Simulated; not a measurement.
# YbGeS4Li2, PBE +U: a self-consistent calculation at fixed positions

Program: an electronic-structure code (development build), plane waves with its own PAW datasets. The cell is a known structure type with other elements put in, then strained and with its atoms displaced. It was generated, and needn't be a real material.

## Input

Lengths are in Å, energies in eV and positions fractional. Keys for the starting density, mixing and convergence are left out.

```yaml
crystal:
  lattice:
    - [-3.457512, 3.371499, 3.649277]
    - [3.534609, -3.378147, 3.720495]
    - [3.35209, 3.272725, -3.654931]
  atoms:
    - { symbol: Yb, position: [0.997005, 0.003781, 0.000836] }
    - { symbol: Ge, position: [0.506002, 0.503221, 0.004463] }
    - { symbol: S, position: [0.462188, 0.471359, 0.602797] }
    - { symbol: S, position: [0.539744, 0.139698, 0.003616] }
    - { symbol: S, position: [0.84819, 0.849525, 0.381804] }
    - { symbol: S, position: [0.134535, 0.53742, 0.995776] }
    - { symbol: Li, position: [0.748025, 0.24915, 0.510416] }
    - { symbol: Li, position: [0.245451, 0.741689, 0.489713] }
kpoints:
  mp_grid: { grid: [4, 4, 4], shift: [0.0, 0.5, 0.5] }
magnetization:
  spin_polarized: true
scf:
  occupations: { method: fermi_dirac }
hamiltonian:
  pseudopotentials: { kind: paw }
  xc: pbe
  hubbard:
    projectors: all-electron-ortho-atomic
    sites: [{ species: Yb, l: f, u_eff: 7.45 }]
basis:
  ecutwfc: 420
```

## Result

- Free energy: -22116.4929 eV per cell, -2764.5616 eV per atom (its zero depends on the PAW datasets)
- Energy extrapolated to zero smearing: -22116.4929 eV per cell
- Valence electrons: 68
- k-points at the start of the run: 32
- Spin: collinear, with every site's spin moment under 0.01 μB

Electrons near each atom are the smooth valence density's integral over a sphere (radii in Å: Yb 1.40, Ge 1.40, S 1.32, Li 1.40). The spheres may overlap, only waves up to 11 Å⁻¹ are summed, and the values aren't ionic charges.

| Atom | Electrons |
|---|---|
| Yb 1 | 22.01 |
| Ge 2 | 13.37 |
| S 3 | 5.38 |
| S 4 | 5.33 |
| S 5 | 5.45 |
| S 6 | 5.35 |
| Li 7 | 2.70 |
| Li 8 | 2.70 |

Eigenvalues of the Hubbard occupation matrices (spin up; spin down):

- Yb 1 4f: 1.00 1.00 1.00 1.00 1.00 1.00 1.00; 1.00 1.00 1.00 1.00 1.00 1.00 1.00

Long-wave Fourier components of the smooth valence density, as its integral over the cell times exp(-iG·r), in electrons:

| h k l | d, Å | Re | Im |
|---|---|---|---|
| 0 1 0 | 5.081 | 5.08 | 0.18 |
| 1 0 -1 | 4.981 | 5.74 | 0.72 |
| 0 1 -1 | 4.937 | 5.60 | -0.29 |
| 1 0 0 | 4.930 | 5.43 | 1.17 |
| 1 -1 0 | 4.856 | 28.9 | 0.93 |
| 0 0 1 | 4.707 | 29.1 | -0.73 |
| 1 1 -1 | 3.684 | 18.4 | -0.53 |
| 1 -1 -1 | 3.442 | 21.7 | 0.98 |
| 1 -1 1 | 3.321 | 21.3 | -0.28 |
| 0 2 -1 | 2.957 | 29.0 | -8.99 |
| 1 1 0 | 2.919 | 28.6 | 7.49 |
| 2 0 -1 | 2.914 | 29.1 | -7.86 |
| 1 1 -2 | 2.884 | 28.9 | 8.11 |
| 1 -2 0 | 2.873 | 8.12 | -4.16 |

This state isn't known to be the ground state.
